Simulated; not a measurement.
# Cs2Hg4Br6, r2SCAN +U: a self-consistent calculation at fixed positions

Program: an electronic-structure code (development build), plane waves with its own PAW datasets. The cell is a known structure type with other elements put in, at an estimated volume. It was generated, and needn't be a real material.

## Input

Lengths are in Å, energies in eV and positions fractional. Keys for the starting density, mixing and convergence are left out.

```yaml
crystal:
  lattice:
    - [5.216862, 6.525702, 0.0]
    - [5.216862, -6.525702, 0.0]
    - [0.0, 0.0, -6.144459]
  atoms:
    - { symbol: Cs, position: [0.678, 0.322, 0.75] }
    - { symbol: Cs, position: [0.322, 0.678, 0.25] }
    - { symbol: Hg, position: [0.844, 0.844, 0.0] }
    - { symbol: Hg, position: [0.156, 0.156, 0.5] }
    - { symbol: Hg, position: [0.156, 0.156, 0.0] }
    - { symbol: Hg, position: [0.844, 0.844, 0.5] }
    - { symbol: Br, position: [0.1181, 0.8819, 0.75] }
    - { symbol: Br, position: [0.8819, 0.1181, 0.25] }
    - { symbol: Br, position: [0.596, 0.8332, 0.75] }
    - { symbol: Br, position: [0.404, 0.1668, 0.25] }
    - { symbol: Br, position: [0.8332, 0.596, 0.25] }
    - { symbol: Br, position: [0.1668, 0.404, 0.75] }
kpoints:
  mp_grid: { grid: [3, 3, 3], shift: [0.0, 0.0, 0.0] }
magnetization:
  spin_polarized: false
scf:
  occupations: { method: fermi_dirac }
  lower_state_search: "off"
hamiltonian:
  pseudopotentials: { kind: paw }
  xc: r2scan
  hubbard:
    projectors: all-electron-ortho-atomic
    sites: [{ species: Hg, l: d, u_eff: 9.25 }]
basis:
  ecutwfc: 500
```

## Result

- Free energy: -83444.0738 eV per cell, -6953.6728 eV per atom (its zero depends on the PAW datasets)
- Energy extrapolated to zero smearing: -83443.9322 eV per cell
- Valence electrons: 140
- k-points at the start of the run: 8
- Spin: not polarised

Electrons near each atom are the smooth valence density's integral over a sphere (radii in Å: Cs 1.40, Hg 1.40, Br 1.40). The spheres may overlap, only waves up to 11 Å⁻¹ are summed, and the values aren't ionic charges.

| Atom | Electrons |
|---|---|
| Cs 1 | 6.67 |
| Cs 2 | 6.67 |
| Hg 3 | 18.74 |
| Hg 4 | 18.74 |
| Hg 5 | 18.74 |
| Hg 6 | 18.74 |
| Br 7 | 6.19 |
| Br 8 | 6.19 |
| Br 9 | 6.19 |
| Br 10 | 6.19 |
| Br 11 | 6.19 |
| Br 12 | 6.19 |

Eigenvalues of the Hubbard occupation matrices (for one spin):

- Hg 3 5d: 1.00 1.00 1.00 1.00 1.00
- Hg 4 5d: 1.00 1.00 1.00 1.00 1.00
- Hg 5 5d: 1.00 1.00 1.00 1.00 1.00
- Hg 6 5d: 1.00 1.00 1.00 1.00 1.00

Long-wave Fourier components of the smooth valence density, as its integral over the cell times exp(-iG·r), in electrons:

| h k l | d, Å | Re | Im |
|---|---|---|---|
| 1 0 0 | 8.150 | 40.0 | 0.00 |
| 0 1 0 | 8.150 | 40.0 | 0.00 |
| 1 -1 0 | 6.526 | 65.9 | 0.00 |
| 1 1 0 | 5.217 | -22.3 | 0.00 |
| 0 1 1 | 4.906 | 0.15 | 0.00 |
| 0 1 -1 | 4.906 | -0.15 | 0.00 |
| 1 0 1 | 4.906 | -0.15 | 0.00 |
| 1 0 -1 | 4.906 | 0.15 | 0.00 |
| 1 -1 1 | 4.473 | -1.48 | 0.00 |
| 1 -1 -1 | 4.473 | 1.48 | 0.00 |
| 2 0 0 | 4.075 | -29.5 | 0.00 |
| 0 2 0 | 4.075 | -29.5 | 0.00 |
| 2 -1 0 | 4.015 | 40.0 | 0.00 |
| 1 -2 0 | 4.015 | 40.0 | 0.00 |

This state isn't known to be the ground state.
